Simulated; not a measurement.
# F20As4, a composed functional: a self-consistent calculation at fixed positions

Program: an electronic-structure code (development build), plane waves with its own PAW datasets. The cell is disordered. It was generated, and needn't be a real material.

## Input

Lengths are in Å, energies in eV and positions fractional. Keys for the starting density, mixing and convergence are left out.

```yaml
crystal:
  lattice:
    - [8.103396, -0.447689, -0.166943]
    - [0.641756, 7.055238, 0.213709]
    - [0.008039, -1.277998, 6.510532]
  atoms:
    - { symbol: F, position: [0.970364, 0.626507, 0.282449] }
    - { symbol: F, position: [0.705866, 0.329555, 0.795636] }
    - { symbol: F, position: [0.7444, 0.633854, 0.9511] }
    - { symbol: F, position: [0.493348, 0.21265, 0.597305] }
    - { symbol: F, position: [0.114314, 0.588767, 0.57359] }
    - { symbol: F, position: [0.505695, 0.552498, 0.749137] }
    - { symbol: F, position: [0.201954, 0.79145, 0.325653] }
    - { symbol: F, position: [0.288672, 0.096642, 0.385026] }
    - { symbol: F, position: [0.38536, 0.778787, 0.584187] }
    - { symbol: F, position: [0.969829, 0.797666, 0.89623] }
    - { symbol: F, position: [0.187663, 0.292151, 0.666664] }
    - { symbol: F, position: [0.335735, 0.414979, 0.431831] }
    - { symbol: F, position: [0.105995, 0.914268, 0.646126] }
    - { symbol: F, position: [0.103007, 0.333985, 0.244294] }
    - { symbol: F, position: [0.012826, 0.123137, 0.441367] }
    - { symbol: F, position: [0.211405, 0.623464, 0.902497] }
    - { symbol: F, position: [0.136429, 0.000598, 0.098944] }
    - { symbol: F, position: [0.959324, 0.458625, 0.797103] }
    - { symbol: F, position: [0.644675, 0.949212, 0.448636] }
    - { symbol: F, position: [0.843718, 0.046139, 0.683896] }
    - { symbol: As, position: [0.646267, 0.546077, 0.359763] }
    - { symbol: As, position: [0.466147, 0.855998, 0.079511] }
    - { symbol: As, position: [0.394542, 0.30807, 0.010197] }
    - { symbol: As, position: [0.799933, 0.125605, 0.109753] }
kpoints:
  mp_grid: { grid: [3, 3, 3], shift: [0.5, 0.0, 0.5] }
magnetization:
  spin_polarized: false
scf:
  occupations: { method: fermi_dirac }
  lower_state_search: "off"
hamiltonian:
  pseudopotentials: { kind: paw }
  xc: { exchange: { rpbe: 0.8, rpw86: 0.2 }, correlation: pbe }
basis:
  ecutwfc: 420
```

## Result

- Free energy: -35633.2120 eV per cell, -1484.7172 eV per atom (its zero depends on the PAW datasets)
- Energy extrapolated to zero smearing: -35632.4869 eV per cell
- Valence electrons: 200
- k-points at the start of the run: 14
- Spin: not polarised

Electrons near each atom are the smooth valence density's integral over a sphere (radii in Å: F 0.96, As 1.40). The spheres may overlap, only waves up to 11 Å⁻¹ are summed, and the values aren't ionic charges.

| Atom | Electrons |
|---|---|
| F 1 | 6.37 |
| F 2 | 6.40 |
| F 3 | 6.42 |
| F 4 | 6.39 |
| F 5 | 6.28 |
| F 6 | 6.43 |
| F 7 | 6.34 |
| F 8 | 6.36 |
| F 9 | 6.38 |
| F 10 | 6.34 |
| F 11 | 6.35 |
| F 12 | 6.39 |
| F 13 | 6.30 |
| F 14 | 6.39 |
| F 15 | 6.35 |
| F 16 | 6.39 |
| F 17 | 6.41 |
| F 18 | 6.32 |
| F 19 | 6.43 |
| F 20 | 6.36 |
| As 21 | 13.02 |
| As 22 | 13.03 |
| As 23 | 13.00 |
| As 24 | 13.00 |

Long-wave Fourier components of the smooth valence density, as the integral over the cell of the density times exp(-iG·r), in electrons:

| h k l | d, Å | Re | Im |
|---|---|---|---|
| 1 0 0 | 8.113 | -1.41 | -13.5 |
| 0 1 0 | 6.990 | -4.46 | -2.59 |
| 0 0 1 | 6.547 | -2.12 | -3.79 |
| 1 1 0 | 5.387 | 10.6 | 2.08 |
| 0 1 -1 | 5.218 | 0.20 | 13.7 |
| 1 -1 0 | 5.209 | 6.41 | -0.94 |
| 1 0 -1 | 5.102 | -0.52 | 8.21 |
| 1 0 1 | 5.088 | -4.20 | 15.3 |
| 1 1 -1 | 4.445 | 16.3 | -5.67 |
| 0 1 1 | 4.434 | 2.24 | -10.2 |
| 1 -1 1 | 4.335 | -2.58 | -4.73 |
| 2 0 0 | 4.056 | 1.62 | -6.04 |
| 1 1 1 | 3.923 | -15.5 | 13.8 |
| 1 -1 -1 | 3.859 | -7.25 | -0.45 |

This state isn't known to be the ground state.
